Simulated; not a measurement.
# Pr2Ti2S2O5, PBE: a self-consistent calculation at fixed positions

Program: an electronic-structure code (development build), plane waves with its own PAW datasets. The cell is strained, with displaced atoms. It was generated, and needn't be a real material.

## Input

Lengths are in Å, energies in eV and positions fractional. Keys for the starting density, mixing and convergence are left out.

```yaml
crystal:
  lattice:
    - [0.001373, 3.88623, -0.040225]
    - [3.85913, 0.001373, 0.049416]
    - [1.783215, 2.063489, -11.789305]
  atoms:
    - { symbol: Pr, position: [0.333805, 0.320647, 0.325375] }
    - { symbol: Pr, position: [0.687078, 0.699608, 0.664111] }
    - { symbol: Ti, position: [0.089382, 0.078339, 0.852917] }
    - { symbol: Ti, position: [0.913395, 0.908946, 0.157705] }
    - { symbol: S, position: [0.197857, 0.202188, 0.592607] }
    - { symbol: S, position: [0.822705, 0.808164, 0.402094] }
    - { symbol: O, position: [0.575297, 0.083472, 0.803516] }
    - { symbol: O, position: [0.061167, 0.590921, 0.805267] }
    - { symbol: O, position: [0.378057, 0.918489, 0.194408] }
    - { symbol: O, position: [0.888402, 0.403734, 0.192537] }
    - { symbol: O, position: [0.974016, 0.997842, 0.999366] }
kpoints:
  mp_grid: { grid: [5, 5, 2], shift: [0.5, 0.5, 0.5] }
magnetization:
  spin_polarized: false
scf:
  occupations: { method: fermi_dirac }
  lower_state_search: "off"
hamiltonian:
  pseudopotentials: { kind: paw }
  xc: pbe
basis:
  ecutwfc: 420
```

## Result

- Free energy: -23527.5150 eV per cell, -2138.8650 eV per atom (its zero depends on the PAW datasets)
- Energy extrapolated to zero smearing: -23527.0416 eV per cell
- Valence electrons: 92
- k-points at the start of the run: 25
- Spin: not polarised

Electrons near each atom are the smooth valence density's integral over a sphere (radii in Å: Pr 1.40, Ti 1.40, S 1.32, O 0.95). The spheres may overlap, only waves up to 11 Å⁻¹ are summed, and the values aren't ionic charges.

| Atom | Electrons |
|---|---|
| Pr 1 | 10.45 |
| Pr 2 | 10.41 |
| Ti 3 | 11.95 |
| Ti 4 | 11.72 |
| S 5 | 5.41 |
| S 6 | 5.41 |
| O 7 | 5.70 |
| O 8 | 5.68 |
| O 9 | 5.72 |
| O 10 | 5.72 |
| O 11 | 5.76 |

Long-wave Fourier components of the smooth valence density, as its integral over the cell times exp(-iG·r), in electrons:

| h k l | d, Å | Re | Im |
|---|---|---|---|
| 0 0 1 | 11.789 | 5.94 | -0.90 |
| 0 0 2 | 5.895 | -25.4 | -0.30 |
| 0 0 3 | 3.930 | -12.0 | 2.97 |
| 1 0 1 | 3.847 | 13.1 | 0.45 |
| 0 1 0 | 3.823 | 16.8 | 0.72 |
| 1 0 0 | 3.821 | 15.9 | 1.11 |
| 0 1 1 | 3.792 | 12.4 | 0.26 |
| 1 0 2 | 3.512 | 16.3 | 0.65 |
| 0 1 -1 | 3.499 | 14.7 | -0.83 |
| 1 0 -1 | 3.455 | 14.3 | 0.06 |
| 0 1 2 | 3.429 | 14.9 | 0.08 |
| 1 0 3 | 3.029 | -4.45 | 1.55 |
| 0 1 -2 | 3.024 | -7.61 | -0.45 |
| 1 0 -2 | 2.969 | -7.06 | 0.24 |

This state isn't known to be the ground state.
